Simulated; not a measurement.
# Li2As2Se4Pt6Eu2P2, PBE: a self-consistent calculation at fixed positions

Program: an electronic-structure code (development build), plane waves with its own PAW datasets. The cell is a stack of two films. It was generated, and needn't be a real material.

## Input

Lengths are in Å, energies in eV and positions fractional. Keys for the starting density, mixing and convergence are left out.

```yaml
crystal:
  lattice:
    - [5.692371, -0.002226, 0.001481]
    - [-0.076628, 5.705007, -0.001871]
    - [0.003137, -0.003914, 12.054259]
  atoms:
    - { symbol: Li, position: [0.203778, 0.014347, 0.359568] }
    - { symbol: Li, position: [0.707075, 0.588305, 0.317627] }
    - { symbol: As, position: [0.124907, 0.578124, 0.070615] }
    - { symbol: As, position: [0.739291, 0.010316, 0.128214] }
    - { symbol: Se, position: [0.208655, 0.993103, 0.103123] }
    - { symbol: Se, position: [0.702239, 0.568379, 0.090241] }
    - { symbol: Se, position: [0.196731, 0.549317, 0.321503] }
    - { symbol: Se, position: [0.690779, 0.01288, 0.300808] }
    - { symbol: Pt, position: [0.262597, 0.119579, 0.748163] }
    - { symbol: Pt, position: [0.765837, 0.616225, 0.614894] }
    - { symbol: Pt, position: [0.419078, 0.827219, 0.903855] }
    - { symbol: Pt, position: [0.494925, 0.335629, 0.884379] }
    - { symbol: Pt, position: [0.011472, 0.355064, 0.894901] }
    - { symbol: Pt, position: [0.98862, 0.813125, 0.908372] }
    - { symbol: Eu, position: [0.224159, 0.638652, 0.673596] }
    - { symbol: Eu, position: [0.723383, 0.083877, 0.678527] }
    - { symbol: P, position: [0.225351, 0.107151, 0.539217] }
    - { symbol: P, position: [0.768416, 0.61179, 0.798412] }
kpoints:
  mp_grid: { grid: [3, 3, 2], shift: [0.5, 0.0, 0.0] }
magnetization:
  spin_polarized: false
scf:
  occupations: { method: fermi_dirac }
  lower_state_search: "off"
hamiltonian:
  pseudopotentials: { kind: paw }
  xc: pbe
basis:
  ecutwfc: 420
```

## Result

- Free energy: -126171.7219 eV per cell, -7009.5401 eV per atom (its zero depends on the PAW datasets)
- Energy extrapolated to zero smearing: -126170.7897 eV per cell
- Valence electrons: 252
- k-points at the start of the run: 10
- Spin: not polarised

Electrons near each atom are the smooth valence density's integral over a sphere (radii in Å: Li 1.40, As 1.40, Se 1.40, Pt 1.40, Eu 1.40, P 1.39). The spheres may overlap, only waves up to 11 Å⁻¹ are summed, and the values aren't ionic charges.

| Atom | Electrons |
|---|---|
| Li 1 | 2.70 |
| Li 2 | 2.56 |
| As 3 | 14.13 |
| As 4 | 14.18 |
| Se 5 | 14.96 |
| Se 6 | 15.01 |
| Se 7 | 14.80 |
| Se 8 | 15.26 |
| Pt 9 | 17.23 |
| Pt 10 | 17.13 |
| Pt 11 | 17.01 |
| Pt 12 | 17.04 |
| Pt 13 | 17.10 |
| Pt 14 | 17.35 |
| Eu 15 | 14.80 |
| Eu 16 | 14.78 |
| P 17 | 4.26 |
| P 18 | 5.55 |

Long-wave Fourier components of the smooth valence density, as its integral over the cell times exp(-iG·r), in electrons:

| h k l | d, Å | Re | Im |
|---|---|---|---|
| 0 0 1 | 12.054 | 58.7 | 37.0 |
| 0 0 2 | 6.027 | -17.8 | -4.55 |
| 0 1 0 | 5.705 | 2.54 | 22.0 |
| 1 0 0 | 5.692 | 10.5 | -4.86 |
| 0 1 -1 | 5.158 | -7.83 | 11.5 |
| 0 1 1 | 5.155 | 9.97 | -0.68 |
| 1 0 1 | 5.148 | 19.2 | -11.4 |
| 1 0 -1 | 5.146 | -5.02 | -6.71 |
| 0 1 -2 | 4.145 | -33.0 | 20.0 |
| 0 1 2 | 4.142 | -3.42 | 9.32 |
| 1 0 2 | 4.139 | 34.4 | -4.58 |
| 1 0 -2 | 4.137 | -13.2 | 5.78 |
| 1 -1 0 | 4.058 | -15.9 | -3.74 |
| 0 0 3 | 4.018 | 23.4 | 9.57 |

This state isn't known to be the ground state.
